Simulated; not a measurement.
# Te12Au2Cl2Hf2Si2, r2SCAN: a self-consistent calculation at fixed positions

Program: an electronic-structure code (development build), plane waves with its own PAW datasets. The cell is a stack of two films. It was generated, and needn't be a real material.

## Input

Lengths are in Å, energies in eV and positions fractional. Keys for the starting density, mixing and convergence are left out.

```yaml
crystal:
  lattice:
    - [10.121931, 0.001731, 0.072445]
    - [0.000702, 4.003638, -0.074862]
    - [0.107861, -0.275063, 15.145114]
  atoms:
    - { symbol: Te, position: [0.925354, 0.059272, 0.11684] }
    - { symbol: Te, position: [0.394569, 0.165026, 0.267064] }
    - { symbol: Te, position: [0.998357, 0.218067, 0.243504] }
    - { symbol: Te, position: [0.462517, 0.184735, 0.088435] }
    - { symbol: Au, position: [0.709512, 0.616036, 0.109148] }
    - { symbol: Au, position: [0.194262, 0.747333, 0.236349] }
    - { symbol: Cl, position: [0.731428, 0.671586, 0.287369] }
    - { symbol: Cl, position: [0.178197, 0.610834, 0.072481] }
    - { symbol: Hf, position: [0.937559, 0.439073, 0.438795] }
    - { symbol: Hf, position: [0.43586, 0.5161, 0.820325] }
    - { symbol: Si, position: [0.626518, 0.450442, 0.933874] }
    - { symbol: Si, position: [0.117079, 0.017741, 0.87344] }
    - { symbol: Te, position: [0.872719, 0.910144, 0.591977] }
    - { symbol: Te, position: [0.389099, 0.980709, 0.66589] }
    - { symbol: Te, position: [0.14821, 0.90437, 0.526758] }
    - { symbol: Te, position: [0.646097, 0.963475, 0.720359] }
    - { symbol: Te, position: [0.860578, 0.497994, 0.874622] }
    - { symbol: Te, position: [0.360766, 0.965059, 0.960501] }
    - { symbol: Te, position: [0.166754, 0.47318, 0.784162] }
    - { symbol: Te, position: [0.694291, 0.498545, 0.476058] }
kpoints:
  mp_grid: { grid: [2, 5, 2], shift: [0.5, 0.5, 0.0] }
magnetization:
  spin_polarized: false
scf:
  occupations: { method: fermi_dirac }
  lower_state_search: "off"
hamiltonian:
  pseudopotentials: { kind: paw }
  xc: r2scan
basis:
  ecutwfc: 500
```

## Result

- Free energy: -145168.8542 eV per cell, -7258.4427 eV per atom (its zero depends on the PAW datasets)
- Energy extrapolated to zero smearing: -145168.6911 eV per cell
- Valence electrons: 304
- k-points at the start of the run: 10
- Spin: not polarised

Electrons near each atom are the smooth valence density's integral over a sphere (radii in Å: Te 1.40, Au 1.40, Cl 1.28, Hf 1.40, Si 1.40). The spheres may overlap, only waves up to 11 Å⁻¹ are summed, and the values aren't ionic charges.

| Atom | Electrons |
|---|---|
| Te 1 | 14.51 |
| Te 2 | 14.03 |
| Te 3 | 14.58 |
| Te 4 | 14.28 |
| Au 5 | 17.70 |
| Au 6 | 17.85 |
| Cl 7 | 6.16 |
| Cl 8 | 6.25 |
| Hf 9 | 23.80 |
| Hf 10 | 23.87 |
| Si 11 | 3.08 |
| Si 12 | 3.20 |
| Te 13 | 14.04 |
| Te 14 | 14.10 |
| Te 15 | 14.03 |
| Te 16 | 14.06 |
| Te 17 | 14.06 |
| Te 18 | 14.37 |
| Te 19 | 14.35 |
| Te 20 | 14.17 |

Long-wave Fourier components of the smooth valence density, as its integral over the cell times exp(-iG·r), in electrons:

| h k l | d, Å | Re | Im |
|---|---|---|---|
| 0 0 1 | 15.136 | 12.6 | -4.32 |
| 1 0 0 | 10.121 | 7.06 | -2.60 |
| 1 0 1 | 8.470 | -30.8 | -52.9 |
| 1 0 -1 | 8.358 | -44.0 | 17.3 |
| 0 0 2 | 7.568 | -19.7 | -11.0 |
| 1 0 2 | 6.103 | 31.3 | 35.3 |
| 1 0 -2 | 6.020 | 11.7 | 29.5 |
| 2 0 0 | 5.061 | 4.99 | 38.4 |
| 0 0 3 | 5.045 | -52.9 | -9.30 |
| 2 0 1 | 4.820 | -5.37 | 13.1 |
| 2 0 -1 | 4.779 | 9.69 | 13.9 |
| 1 0 3 | 4.541 | 2.79 | 3.31 |
| 1 0 -3 | 4.490 | -62.0 | -23.8 |
| 2 0 2 | 4.235 | -18.5 | 20.9 |

This state isn't known to be the ground state.
